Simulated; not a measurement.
# Ir8Ce4, PBE: a self-consistent calculation at fixed positions

Program: an electronic-structure code (development build), plane waves with its own PAW datasets. The cell is a known structure type with other elements put in, at an estimated volume. It was generated, and needn't be a real material.

## Input

Lengths are in Å, energies in eV and positions fractional. Keys for the starting density, mixing and convergence are left out.

```yaml
crystal:
  lattice:
    - [0.0, 7.694058, 7.694058]
    - [3.847029, 0.0, 3.847029]
    - [3.847029, 3.847029, 0.0]
  atoms:
    - { symbol: Ir, position: [0.3125, 0.625, 0.625] }
    - { symbol: Ir, position: [0.8125, 0.625, 0.625] }
    - { symbol: Ir, position: [0.0625, 0.625, 0.625] }
    - { symbol: Ir, position: [0.5625, 0.625, 0.625] }
    - { symbol: Ir, position: [0.3125, 0.625, 0.125] }
    - { symbol: Ir, position: [0.8125, 0.625, 0.125] }
    - { symbol: Ir, position: [0.3125, 0.125, 0.625] }
    - { symbol: Ir, position: [0.8125, 0.125, 0.625] }
    - { symbol: Ce, position: [0.0, 0.0, 0.0] }
    - { symbol: Ce, position: [0.5, 0.0, 0.0] }
    - { symbol: Ce, position: [0.125, 0.25, 0.25] }
    - { symbol: Ce, position: [0.625, 0.25, 0.25] }
kpoints:
  mp_grid: { grid: [2, 4, 4], shift: [0.5, 0.0, 0.0] }
magnetization:
  spin_polarized: true
scf:
  occupations: { method: fermi_dirac }
hamiltonian:
  pseudopotentials: { kind: paw }
  xc: pbe
basis:
  ecutwfc: 420
```

## Result

- Free energy: -121794.2974 eV per cell, -10149.5248 eV per atom (its zero depends on the PAW datasets)
- Energy extrapolated to zero smearing: -121793.9530 eV per cell
- Valence electrons: 184
- k-points at the start of the run: 5
- Spin: collinear, with every site's spin moment under 0.01 μB

Electrons near each atom are the smooth valence density's integral over a sphere (radii in Å: Ir 1.40, Ce 1.40). The spheres may overlap, only waves up to 11 Å⁻¹ are summed, and the values aren't ionic charges.

| Atom | Electrons |
|---|---|
| Ir 1 | 16.04 |
| Ir 2 | 16.04 |
| Ir 3 | 16.04 |
| Ir 4 | 16.04 |
| Ir 5 | 16.04 |
| Ir 6 | 16.04 |
| Ir 7 | 16.04 |
| Ir 8 | 16.04 |
| Ce 9 | 9.43 |
| Ce 10 | 9.43 |
| Ce 11 | 9.43 |
| Ce 12 | 9.43 |

Long-wave Fourier components of the smooth valence density, as its integral over the cell times exp(-iG·r), in electrons:

| h k l | d, Å | Re | Im |
|---|---|---|---|
| 0 0 1 | 4.442 | -22.3 | 22.3 |
| 0 1 0 | 4.442 | -22.3 | 22.3 |
| 2 0 0 | 4.442 | -22.3 | 22.3 |
| 2 1 1 | 4.442 | -22.3 | -22.3 |
| 0 1 -1 | 2.720 | 14.8 | 0.00 |
| 2 0 -1 | 2.720 | 14.8 | 0.00 |
| 2 1 2 | 2.720 | 14.8 | 0.00 |
| 2 2 1 | 2.720 | 14.8 | 0.00 |
| 2 -1 0 | 2.720 | 14.8 | 0.00 |
| 4 1 1 | 2.720 | 14.8 | 0.00 |
| 0 1 2 | 2.320 | 25.7 | 25.7 |
| 0 2 1 | 2.320 | 25.7 | 25.7 |
| 2 0 2 | 2.320 | 25.7 | 25.7 |
| 2 2 2 | 2.320 | 25.7 | -25.7 |

This state isn't known to be the ground state. An open f shell has many self-consistent states, and a run often ends in a higher one.
